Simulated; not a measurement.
# ScKS2, Hartree-Fock: a self-consistent calculation at fixed positions

Program: an electronic-structure code (development build), plane waves with its own PAW datasets. The cell is a known structure type with other elements put in, at an estimated volume. It was generated, and needn't be a real material.

## Input

Lengths are in Å, energies in eV and positions fractional. Keys for the starting density, mixing and convergence are left out.

```yaml
crystal:
  lattice:
    - [3.911812, 0.0, 0.0]
    - [-1.955906, 3.387734, 0.0]
    - [-1.955906, 1.129245, 7.221676]
  atoms:
    - { symbol: Sc, position: [0.5, 0.5, 0.5] }
    - { symbol: K, position: [0.0, 0.0, 0.0] }
    - { symbol: S, position: [0.23369, 0.76631, 0.70107] }
    - { symbol: S, position: [0.76631, 0.23369, 0.29893] }
kpoints:
  mp_grid: { grid: [3, 3, 2], shift: [0, 0, 0] }
magnetization:
  spin_polarized: false
scf:
  occupations: { method: fermi_dirac }
hamiltonian:
  pseudopotentials: { kind: paw }
  xc: hf
basis:
  ecutwfc: 420
```

## Result

The hybrid ran on the mesh above. Its free energy and density were then corrected to a 5×5×3 mesh, by adding the change that a PBE run showed between the two meshes.

- Free energy: -5421.3029 eV per cell, -1355.3257 eV per atom (its zero depends on the PAW datasets)
- Valence electrons: 32
- k-points at the start of the run: 8
- Spin: not polarised

Electrons near each atom are the smooth valence density's integral over a sphere (radii in Å: Sc 1.40, K 1.40, S 1.32). The spheres may overlap, only waves up to 11 Å⁻¹ are summed, and the values aren't ionic charges.

| Atom | Electrons |
|---|---|
| Sc 1 | 9.07 |
| K 2 | 7.86 |
| S 3 | 5.48 |
| S 4 | 5.48 |

Long-wave Fourier components of the smooth valence density, as its integral over the cell times exp(-iG·r), in electrons:

| h k l | d, Å | Re | Im |
|---|---|---|---|
| 0 0 1 | 7.222 | -4.92 | 0.00 |
| 0 0 2 | 3.611 | 6.92 | 0.00 |
| 1 0 0 | 3.347 | -0.36 | 0.00 |
| 1 -1 -1 | 3.347 | -0.36 | 0.00 |
| 0 1 0 | 3.347 | -0.36 | 0.00 |
| 1 0 -1 | 3.233 | 5.77 | 0.00 |
| 0 1 1 | 3.233 | 5.77 | 0.00 |
| 1 -1 0 | 3.233 | 5.77 | 0.00 |
| 0 1 -1 | 2.872 | 15.3 | 0.00 |
| 1 0 1 | 2.872 | 15.3 | 0.00 |
| 1 -1 -2 | 2.872 | 15.3 | 0.00 |
| 0 1 2 | 2.669 | 1.15 | 0.00 |
| 1 0 -2 | 2.669 | 1.15 | 0.00 |
| 1 -1 1 | 2.669 | 1.14 | 0.00 |

This state isn't known to be the ground state.
